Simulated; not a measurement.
# Sn2Pd2, PBE: a self-consistent calculation at fixed positions

Program: an electronic-structure code (development build), plane waves with its own PAW datasets. The cell is a known structure type with other elements put in, then strained and with its atoms displaced. It was generated, and needn't be a real material.

## Input

Lengths are in Å, energies in eV and positions fractional. Keys for the starting density, mixing and convergence are left out.

```yaml
crystal:
  lattice:
    - [2.015764, 3.431979, 0.01483]
    - [-1.982807, 3.412951, 0.026862]
    - [-0.016796, 0.033603, 5.513104]
  atoms:
    - { symbol: Sn, position: [0.305881, 0.405925, 0.265257] }
    - { symbol: Sn, position: [0.595917, 0.707401, 0.709855] }
    - { symbol: Pd, position: [0.998964, 0.985369, 0.044225] }
    - { symbol: Pd, position: [0.988937, 0.975594, 0.49821] }
kpoints:
  mp_grid: { grid: [5, 5, 3], shift: [0.5, 0.0, 0.5] }
magnetization:
  spin_polarized: false
scf:
  occupations: { method: fermi_dirac }
  lower_state_search: "off"
hamiltonian:
  pseudopotentials: { kind: paw }
  xc: pbe
basis:
  ecutwfc: 420
```

## Result

- Free energy: -25994.0615 eV per cell, -6498.5154 eV per atom (its zero depends on the PAW datasets)
- Energy extrapolated to zero smearing: -25994.0278 eV per cell
- Valence electrons: 64
- k-points at the start of the run: 38
- Spin: not polarised

Electrons near each atom are the smooth valence density's integral over a sphere (radii in Å: Sn 1.40, Pd 1.40). The spheres may overlap, only waves up to 11 Å⁻¹ are summed, and the values aren't ionic charges.

| Atom | Electrons |
|---|---|
| Sn 1 | 12.66 |
| Sn 2 | 12.42 |
| Pd 3 | 17.59 |
| Pd 4 | 17.87 |

Long-wave Fourier components of the smooth valence density, as its integral over the cell times exp(-iG·r), in electrons:

| h k l | d, Å | Re | Im |
|---|---|---|---|
| 0 0 1 | 5.513 | -4.58 | -4.80 |
| 1 0 0 | 3.467 | 15.1 | -2.46 |
| 0 1 0 | 3.438 | 15.5 | 6.90 |
| 1 1 0 | 3.422 | 20.1 | 4.37 |
| 1 0 1 | 2.936 | -10.3 | -8.05 |
| 1 0 -1 | 2.934 | 13.3 | 5.76 |
| 0 1 1 | 2.932 | -10.7 | -0.97 |
| 1 1 1 | 2.924 | 15.9 | -4.22 |
| 0 1 -1 | 2.902 | 12.2 | -3.47 |
| 1 1 -1 | 2.892 | -14.5 | 3.56 |
| 0 0 2 | 2.756 | 6.05 | -7.76 |
| 0 1 2 | 2.163 | 24.8 | -4.13 |
| 1 1 2 | 2.160 | 14.7 | -1.73 |
| 1 0 2 | 2.159 | 23.9 | 0.78 |

This state isn't known to be the ground state.
